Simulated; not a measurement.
# N6W2Hg2, r2SCAN: a self-consistent calculation at fixed positions

Program: an electronic-structure code (development build), plane waves with its own PAW datasets. The cell is a known structure type with other elements put in, then strained and with its atoms displaced. It was generated, and needn't be a real material.

## Input

Lengths are in Å, energies in eV and positions fractional. Keys for the starting density, mixing and convergence are left out.

```yaml
crystal:
  lattice:
    - [2.758456, 4.810624, -0.017195]
    - [-2.763942, 4.813791, -0.012308]
    - [-2.766233, 1.591287, 4.678435]
  atoms:
    - { symbol: "N", position: [0.657595, 0.086525, 0.739728] }
    - { symbol: "N", position: [0.27467, 0.894494, 0.753673] }
    - { symbol: "N", position: [0.845694, 0.496069, 0.749556] }
    - { symbol: "N", position: [0.760969, 0.081025, 0.24896] }
    - { symbol: "N", position: [0.327771, 0.909071, 0.252321] }
    - { symbol: "N", position: [0.171729, 0.478427, 0.272113] }
    - { symbol: W, position: [0.011846, 0.9896, 0.009097] }
    - { symbol: W, position: [0.509764, 0.980664, 0.519421] }
    - { symbol: Hg, position: [0.249451, 0.499778, 0.738259] }
    - { symbol: Hg, position: [0.737577, 0.504488, 0.239168] }
kpoints:
  mp_grid: { grid: [4, 5, 4], shift: [0.5, 0.5, 0.0] }
magnetization:
  spin_polarized: false
scf:
  occupations: { method: fermi_dirac, width: 0.0285 }
  lower_state_search: "off"
hamiltonian:
  pseudopotentials: { kind: paw }
  xc: r2scan
basis:
  ecutwfc: 500
```

## Result

- Free energy: -50753.4476 eV per cell, -5075.3448 eV per atom (its zero depends on the PAW datasets)
- Energy extrapolated to zero smearing: -50753.4395 eV per cell
- Valence electrons: 98
- k-points at the start of the run: 40
- Spin: not polarised

Electrons near each atom are the smooth valence density's integral over a sphere (radii in Å: N 1.02, W 1.40, Hg 1.40). The spheres may overlap, only waves up to 11 Å⁻¹ are summed, and the values aren't ionic charges.

| Atom | Electrons |
|---|---|
| N 1 | 4.90 |
| N 2 | 4.92 |
| N 3 | 4.91 |
| N 4 | 4.85 |
| N 5 | 4.90 |
| N 6 | 4.82 |
| W 7 | 12.80 |
| W 8 | 13.08 |
| Hg 9 | 18.54 |
| Hg 10 | 18.52 |

Long-wave Fourier components of the smooth valence density, as its integral over the cell times exp(-iG·r), in electrons:

| h k l | d, Å | Re | Im |
|---|---|---|---|
| 0 0 1 | 4.681 | -0.86 | 0.69 |
| 1 1 0 | 4.561 | 0.49 | -0.97 |
| 0 1 1 | 4.533 | 0.30 | -0.03 |
| 1 0 0 | 4.525 | -1.48 | -0.58 |
| 1 0 -1 | 3.964 | -5.82 | 2.41 |
| 0 1 0 | 3.961 | -6.07 | 2.08 |
| 1 1 1 | 3.958 | -5.49 | -5.44 |
| 1 1 -1 | 2.844 | 33.0 | 0.49 |
| 0 1 2 | 2.830 | 32.1 | 0.71 |
| 1 0 1 | 2.825 | 32.0 | 0.01 |
| 1 2 1 | 2.775 | 28.5 | 1.69 |
| 2 1 0 | 2.773 | 27.9 | 1.16 |
| 1 -1 -1 | 2.761 | 28.9 | 0.05 |
| 1 0 -2 | 2.427 | -0.03 | -1.17 |

This state isn't known to be the ground state.
